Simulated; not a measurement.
# Ag4Fe4O8, PBE +U: a self-consistent calculation at fixed positions

Program: an electronic-structure code (development build), plane waves with its own PAW datasets. The cell is a known structure type with other elements put in, at an estimated volume. It was generated, and needn't be a real material.

## Input

Lengths are in Å, energies in eV and positions fractional. Keys for the starting density, mixing and convergence are left out.

```yaml
crystal:
  lattice:
    - [1.41579975, 2.4522385, 0.0]
    - [4.24739722, -2.4522385, 0.0]
    - [0.0, 0.0, 11.12574605]
  atoms:
    - { symbol: Ag, position: [0.0, 0.3333, 0.25] }
    - { symbol: Ag, position: [0.5, 0.8333, 0.25] }
    - { symbol: Ag, position: [0.49995, 0.16665, 0.75] }
    - { symbol: Ag, position: [0.99995, 0.66665, 0.75] }
    - { symbol: Fe, position: [0.0, 0.0, 0.0] }
    - { symbol: Fe, position: [0.5, 0.5, 0.0] }
    - { symbol: Fe, position: [0.0, 0.0, 0.5] }
    - { symbol: Fe, position: [0.5, 0.5, 0.5] }
    - { symbol: O, position: [0.0, 0.3333, 0.0765] }
    - { symbol: O, position: [0.5, 0.8333, 0.0765] }
    - { symbol: O, position: [0.49995, 0.16665, 0.5765] }
    - { symbol: O, position: [0.99995, 0.66665, 0.5765] }
    - { symbol: O, position: [0.0, 0.3333, 0.4235] }
    - { symbol: O, position: [0.5, 0.8333, 0.4235] }
    - { symbol: O, position: [5.0e-05, 0.66665, 0.9235] }
    - { symbol: O, position: [0.50005, 0.16665, 0.9235] }
kpoints:
  mp_grid: { grid: [6, 4, 2], shift: [0.5, 0.0, 0.0] }
magnetization:
  spin_polarized: true
scf:
  occupations: { method: fermi_dirac }
hamiltonian:
  pseudopotentials: { kind: paw }
  xc: pbe
  hubbard:
    projectors: all-electron-ortho-atomic
    sites:
      - { species: Fe, l: d, u_eff: 2.54 }
      - { species: O, l: p, u_eff: 0.0 }
    v: [{ species: [Fe, O], l: [d, p], v: 0.79, r_cut: 2.212 }]
basis:
  ecutwfc: 420
```

## Result

- Free energy: -52808.6740 eV per cell, -3300.5421 eV per atom (its zero depends on the PAW datasets)
- Energy extrapolated to zero smearing: -52808.6727 eV per cell
- Valence electrons: 188
- k-points at the start of the run: 24
- Spin: collinear
- Total spin moment of the cell: about 0.0 μB

Electrons near each atom are the smooth valence density's integral over a sphere (radii in Å: Ag 1.40, Fe 1.40, O 0.95). The spheres may overlap, only waves up to 11 Å⁻¹ are summed, and the values aren't ionic charges. The spin moments are the program's own, from other spheres that don't overlap.

| Atom | Electrons | Spin moment, μB |
|---|---|---|
| Ag 1 | 18.66 | 0.00 |
| Ag 2 | 18.66 | 0.00 |
| Ag 3 | 18.66 | 0.00 |
| Ag 4 | 18.66 | 0.00 |
| Fe 5 | 17.88 | -0.86 |
| Fe 6 | 17.88 | -0.86 |
| Fe 7 | 17.88 | 0.86 |
| Fe 8 | 17.88 | 0.86 |
| O 9 | 5.91 | 0.02 |
| O 10 | 5.91 | 0.02 |
| O 11 | 5.91 | -0.02 |
| O 12 | 5.91 | -0.02 |
| O 13 | 5.91 | -0.02 |
| O 14 | 5.91 | -0.02 |
| O 15 | 5.91 | 0.02 |
| O 16 | 5.91 | 0.02 |

Long-wave Fourier components of the smooth valence density, as its integral over the cell times exp(-iG·r), in electrons:

| h k l | d, Å | Re | Im |
|---|---|---|---|
| 0 0 2 | 5.563 | 15.6 | 0.00 |
| 0 0 4 | 2.781 | 80.1 | 0.00 |
| 1 -1 0 | 2.452 | 3.51 | 0.00 |
| 1 1 0 | 2.452 | 3.50 | -0.01 |
| 0 2 0 | 2.452 | 3.46 | -0.01 |
| 1 -1 1 | 2.395 | 47.7 | 0.00 |
| 1 -1 -1 | 2.395 | -47.7 | 0.00 |
| 1 1 1 | 2.395 | -47.7 | -0.01 |
| 1 1 -1 | 2.395 | 47.7 | 0.02 |
| 0 2 1 | 2.395 | 47.7 | 0.01 |
| 0 2 -1 | 2.395 | -47.7 | -0.01 |
| 1 -1 2 | 2.244 | 48.6 | 0.00 |
| 1 -1 -2 | 2.244 | 48.6 | 0.00 |
| 1 1 2 | 2.244 | 48.6 | 0.01 |

A later search on this cell and these settings reached a state 3.1 meV per atom lower, so the state above isn't the ground state.
